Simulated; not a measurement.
# Se2ErRbTe, r2SCAN: a self-consistent calculation at fixed positions

Program: an electronic-structure code (development build), plane waves with its own PAW datasets. The cell is a crystal's, with a point defect. It was generated, and needn't be a real material.

## Input

Lengths are in Å, energies in eV and positions fractional. Keys for the starting density, mixing and convergence are left out.

```yaml
crystal:
  lattice:
    - [4.379961, -0.003854, 0.018324]
    - [-2.193318, 3.865875, -0.010864]
    - [0.036891, -2.57968, 8.372455]
  atoms:
    - { symbol: Se, position: [0.192144, 0.434562, 0.685331] }
    - { symbol: Se, position: [0.779893, 0.53886, 0.313582] }
    - { symbol: Er, position: [0.511945, 0.980329, 0.512857] }
    - { symbol: Rb, position: [0.973407, 0.975657, 0.980903] }
    - { symbol: Te, position: [0.158095, 0.284854, 0.418902] }
kpoints:
  mp_grid: { grid: [5, 5, 2], shift: [0.0, 0.5, 0.5] }
magnetization:
  spin_polarized: false
scf:
  occupations: { method: fermi_dirac }
  lower_state_search: standard
hamiltonian:
  pseudopotentials: { kind: paw }
  xc: r2scan
basis:
  ecutwfc: 500
```

## Result

- Free energy: -33326.2791 eV per cell, -6665.2558 eV per atom (its zero depends on the PAW datasets)
- Energy extrapolated to zero smearing: -33326.1383 eV per cell
- Valence electrons: 79
- k-points at the start of the run: 25
- Spin: not polarised

Electrons near each atom are the smooth valence density's integral over a sphere (radii in Å: Se 1.40, Er 1.40, Rb 1.40, Te 1.40). The spheres may overlap, only waves up to 11 Å⁻¹ are summed, and the values aren't ionic charges.

| Atom | Electrons |
|---|---|
| Se 1 | 15.42 |
| Se 2 | 15.23 |
| Er 3 | 20.45 |
| Rb 4 | 7.46 |
| Te 5 | 14.80 |

Long-wave Fourier components of the smooth valence density, as its integral over the cell times exp(-iG·r), in electrons:

| h k l | d, Å | Re | Im |
|---|---|---|---|
| 0 0 1 | 8.371 | -37.5 | -4.68 |
| 0 0 2 | 4.186 | 10.8 | 8.61 |
| 0 1 -1 | 3.820 | -1.68 | 5.33 |
| 1 0 0 | 3.768 | 1.47 | -6.62 |
| 1 -1 0 | 3.766 | -1.92 | 11.3 |
| 0 1 0 | 3.692 | -4.14 | -9.80 |
| 1 -1 1 | 3.656 | -5.00 | -14.5 |
| 1 0 -1 | 3.637 | -3.40 | 9.12 |
| 0 1 -2 | 3.292 | 30.4 | 2.12 |
| 1 0 1 | 3.265 | 28.6 | 5.35 |
| 1 -1 -1 | 3.248 | 30.8 | -5.23 |
| 0 1 1 | 3.061 | 1.30 | 10.9 |
| 1 -1 2 | 3.048 | 3.09 | 15.8 |
| 1 0 -2 | 3.024 | -3.45 | -9.25 |

This state isn't known to be the ground state.
